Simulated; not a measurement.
# TlCs2F6W, a composed functional: a self-consistent calculation at fixed positions

Program: an electronic-structure code (development build), plane waves with its own PAW datasets. The cell is a slab in vacuum. It was generated, and needn't be a real material.

## Input

Lengths are in Å, energies in eV and positions fractional. Keys for the starting density, mixing and convergence are left out.

```yaml
crystal:
  lattice:
    - [6.600393, 0.0, 0.0]
    - [3.261751, 5.840932, 0.0]
    - [0.0, 0.0, 21.54571475]
  atoms:
    - { symbol: Tl, position: [0.805027, 0.781533, 0.60549] }
    - { symbol: Cs, position: [0.459309, 0.482865, 0.52976518] }
    - { symbol: Cs, position: [0.806382, 0.76788, 0.39451] }
    - { symbol: F, position: [0.267199, 0.25388, 0.42067649] }
    - { symbol: F, position: [0.956909, 0.415417, 0.53021414] }
    - { symbol: F, position: [0.970619, 0.980766, 0.5283284] }
    - { symbol: F, position: [0.316393, 0.819106, 0.40963184] }
    - { symbol: F, position: [0.399879, 0.978825, 0.52662251] }
    - { symbol: F, position: [0.854791, 0.278549, 0.41081364] }
    - { symbol: W, position: [0.113164, 0.128592, 0.47454709] }
kpoints:
  mp_grid: { grid: [3, 3, 1], shift: [0.0, 0.5, 0.0] }
magnetization:
  spin_polarized: false
scf:
  occupations: { method: gaussian, width: 0.0493 }
  lower_state_search: "off"
hamiltonian:
  pseudopotentials: { kind: paw }
  xc:
    exchange: { pbe: { weight: 1.0, kappa: 0.894, mu: 0.1673 } }
    correlation: { pbe: { weight: 1.0, beta: 0.0464 } }
efield:
  axis: 3
  dipole_correction: true
  amplitude: 0.122
basis:
  ecutwfc: 420
```

## Result

- Free energy: -37794.6423 eV per cell, -3779.4642 eV per atom (its zero depends on the PAW datasets)
- Energy extrapolated to zero smearing: -37794.6218 eV per cell
- Valence electrons: 87
- k-points at the start of the run: 5
- Spin: not polarised

Electrons near each atom are the smooth valence density's integral over a sphere (radii in Å: Tl 1.40, Cs 1.40, F 0.96, W 1.40). The spheres may overlap, only waves up to 11 Å⁻¹ are summed, and the values aren't ionic charges.

| Atom | Electrons |
|---|---|
| Tl 1 | 11.13 |
| Cs 2 | 6.68 |
| Cs 3 | 6.67 |
| F 4 | 6.70 |
| F 5 | 6.68 |
| F 6 | 6.69 |
| F 7 | 6.63 |
| F 8 | 6.69 |
| F 9 | 6.68 |
| W 10 | 12.54 |

Long-wave Fourier components of the smooth valence density, as its integral over the cell times exp(-iG·r), in electrons:

| h k l | d, Å | Re | Im |
|---|---|---|---|
| 0 0 1 | 21.546 | -77.7 | -5.23 |
| 0 0 2 | 10.773 | 54.1 | 8.37 |
| 0 0 3 | 7.182 | -25.6 | -7.97 |
| 0 1 0 | 5.841 | 13.2 | -0.94 |
| 1 0 0 | 5.763 | 16.3 | -1.59 |
| 1 1 0 | 5.730 | -8.90 | -17.2 |
| 0 1 1 | 5.637 | -18.9 | 2.33 |
| 0 1 -1 | 5.637 | -5.46 | 4.64 |
| 1 0 1 | 5.567 | -21.6 | 3.37 |
| 1 0 -1 | 5.567 | -7.83 | 4.28 |
| 1 1 1 | 5.538 | -0.99 | 13.9 |
| 1 1 -1 | 5.538 | 13.8 | 20.5 |
| 0 0 4 | 5.386 | 2.33 | 3.73 |
| 0 1 2 | 5.135 | 21.0 | -7.23 |

This state isn't known to be the ground state.
